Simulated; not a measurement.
# Tl4Yb4, PBE: a self-consistent calculation at fixed positions

Program: an electronic-structure code (development build), plane waves with its own PAW datasets. The cell is a crystal's, with a point defect. It was generated, and needn't be a real material.

## Input

Lengths are in Å, energies in eV and positions fractional. Keys for the starting density, mixing and convergence are left out.

```yaml
crystal:
  lattice:
    - [7.422221, -0.017433, -0.0406]
    - [-0.017433, 7.332002, 0.059982]
    - [-0.0203, 0.029991, 3.764367]
  atoms:
    - { symbol: Tl, position: [0.254473, 0.265653, 0.494339] }
    - { symbol: Yb, position: [0.248981, 0.755781, 0.503401] }
    - { symbol: Yb, position: [0.741287, 0.259924, 0.491635] }
    - { symbol: Yb, position: [0.747752, 0.765083, 0.479504] }
    - { symbol: Tl, position: [0.021506, 0.987812, 0.001583] }
    - { symbol: Tl, position: [0.988737, 0.50052, 0.982364] }
    - { symbol: Yb, position: [0.494567, 0.994109, 0.02135] }
    - { symbol: Tl, position: [0.503675, 0.509863, 0.98068] }
kpoints:
  mp_grid: { grid: [3, 3, 5], shift: [0.5, 0.0, 0.0] }
magnetization:
  spin_polarized: false
scf:
  occupations: { method: cold, width: 0.038 }
  lower_state_search: "off"
hamiltonian:
  pseudopotentials: { kind: paw }
  xc: pbe
basis:
  ecutwfc: 420
```

## Result

- Free energy: -100957.3150 eV per cell, -12619.6644 eV per atom (its zero depends on the PAW datasets)
- Energy extrapolated to zero smearing: -100957.3137 eV per cell
- Valence electrons: 148
- k-points at the start of the run: 23
- Spin: not polarised

Electrons near each atom are the smooth valence density's integral over a sphere (radii in Å: Tl 1.40, Yb 1.40). The spheres may overlap, only waves up to 11 Å⁻¹ are summed, and the values aren't ionic charges.

| Atom | Electrons |
|---|---|
| Tl 1 | 11.34 |
| Yb 2 | 22.14 |
| Yb 3 | 22.09 |
| Yb 4 | 22.14 |
| Tl 5 | 11.41 |
| Tl 6 | 11.40 |
| Yb 7 | 22.19 |
| Tl 8 | 11.43 |

Long-wave Fourier components of the smooth valence density, as its integral over the cell times exp(-iG·r), in electrons:

| h k l | d, Å | Re | Im |
|---|---|---|---|
| 1 0 0 | 7.422 | -12.5 | 9.37 |
| 0 1 0 | 7.331 | 11.0 | 13.1 |
| 1 -1 0 | 5.228 | -20.9 | -2.76 |
| 1 1 0 | 5.204 | 0.20 | -1.47 |
| 0 0 1 | 3.764 | -19.9 | -3.82 |
| 2 0 0 | 3.711 | -20.1 | -2.50 |
| 0 2 0 | 3.666 | -19.3 | 10.2 |
| 1 0 -1 | 3.372 | -11.4 | -12.7 |
| 0 1 1 | 3.370 | 9.87 | -12.2 |
| 1 0 1 | 3.342 | -5.17 | -8.20 |
| 0 1 -1 | 3.327 | 8.44 | -3.55 |
| 2 -1 0 | 3.317 | 9.59 | 6.51 |
| 2 1 0 | 3.305 | 8.38 | -9.60 |
| 1 -2 0 | 3.293 | -5.99 | -10.8 |

This state isn't known to be the ground state.
